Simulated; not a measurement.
# K4AgGe2, PBE: a self-consistent calculation at fixed positions

Program: an electronic-structure code (development build), plane waves with its own PAW datasets. The cell is a crystal's, with a point defect. It was generated, and needn't be a real material.

## Input

Lengths are in Å, energies in eV and positions fractional. Keys for the starting density, mixing and convergence are left out.

```yaml
crystal:
  lattice:
    - [4.828446, 4.127193, -0.061721]
    - [4.756005, -4.035965, 0.166263]
    - [-0.062885, 0.172707, -6.247808]
  atoms:
    - { symbol: K, position: [0.645459, 0.983329, 0.759856] }
    - { symbol: K, position: [0.317084, 0.05254, 0.236157] }
    - { symbol: K, position: [0.976445, 0.660161, 0.251094] }
    - { symbol: K, position: [0.042942, 0.296766, 0.746922] }
    - { symbol: Ag, position: [0.479065, 0.534173, 0.5261] }
    - { symbol: Ge, position: [0.247736, 0.758332, 0.743017] }
    - { symbol: Ge, position: [0.782745, 0.24374, 0.211994] }
kpoints:
  mp_grid: { grid: [3, 3, 3], shift: [0.0, 0.0, 0.5] }
magnetization:
  spin_polarized: false
scf:
  occupations: { method: fermi_dirac }
  lower_state_search: "off"
hamiltonian:
  pseudopotentials: { kind: paw }
  xc: pbe
basis:
  ecutwfc: 420
```

## Result

- Free energy: -22329.9847 eV per cell, -3189.9978 eV per atom (its zero depends on the PAW datasets)
- Energy extrapolated to zero smearing: -22329.8400 eV per cell
- Valence electrons: 83
- k-points at the start of the run: 14
- Spin: not polarised

Electrons near each atom are the smooth valence density's integral over a sphere (radii in Å: K 1.40, Ag 1.40, Ge 1.40). The spheres may overlap, only waves up to 11 Å⁻¹ are summed, and the values aren't ionic charges.

| Atom | Electrons |
|---|---|
| K 1 | 7.87 |
| K 2 | 7.85 |
| K 3 | 7.87 |
| K 4 | 7.85 |
| Ag 5 | 18.14 |
| Ge 6 | 12.93 |
| Ge 7 | 12.63 |

Long-wave Fourier components of the smooth valence density, as its integral over the cell times exp(-iG·r), in electrons:

| h k l | d, Å | Re | Im |
|---|---|---|---|
| 1 0 0 | 6.269 | -7.20 | -4.32 |
| 0 0 1 | 6.239 | -13.6 | 3.16 |
| 0 1 0 | 6.151 | -7.20 | 1.14 |
| 1 1 0 | 4.791 | 22.4 | -4.43 |
| 0 1 -1 | 4.509 | 30.7 | -6.26 |
| 1 0 1 | 4.487 | 29.9 | -1.11 |
| 1 0 -1 | 4.360 | 0.54 | 11.1 |
| 0 1 1 | 4.263 | 1.59 | -6.88 |
| 1 -1 0 | 4.076 | -14.6 | 6.74 |
| 1 1 -1 | 3.840 | -12.6 | -2.79 |
| 1 1 1 | 3.761 | -12.8 | 4.21 |
| 1 -1 1 | 3.503 | -34.0 | -3.03 |
| 1 -1 -1 | 3.329 | 3.67 | -5.45 |
| 2 0 0 | 3.135 | -1.56 | 4.74 |

This state isn't known to be the ground state.
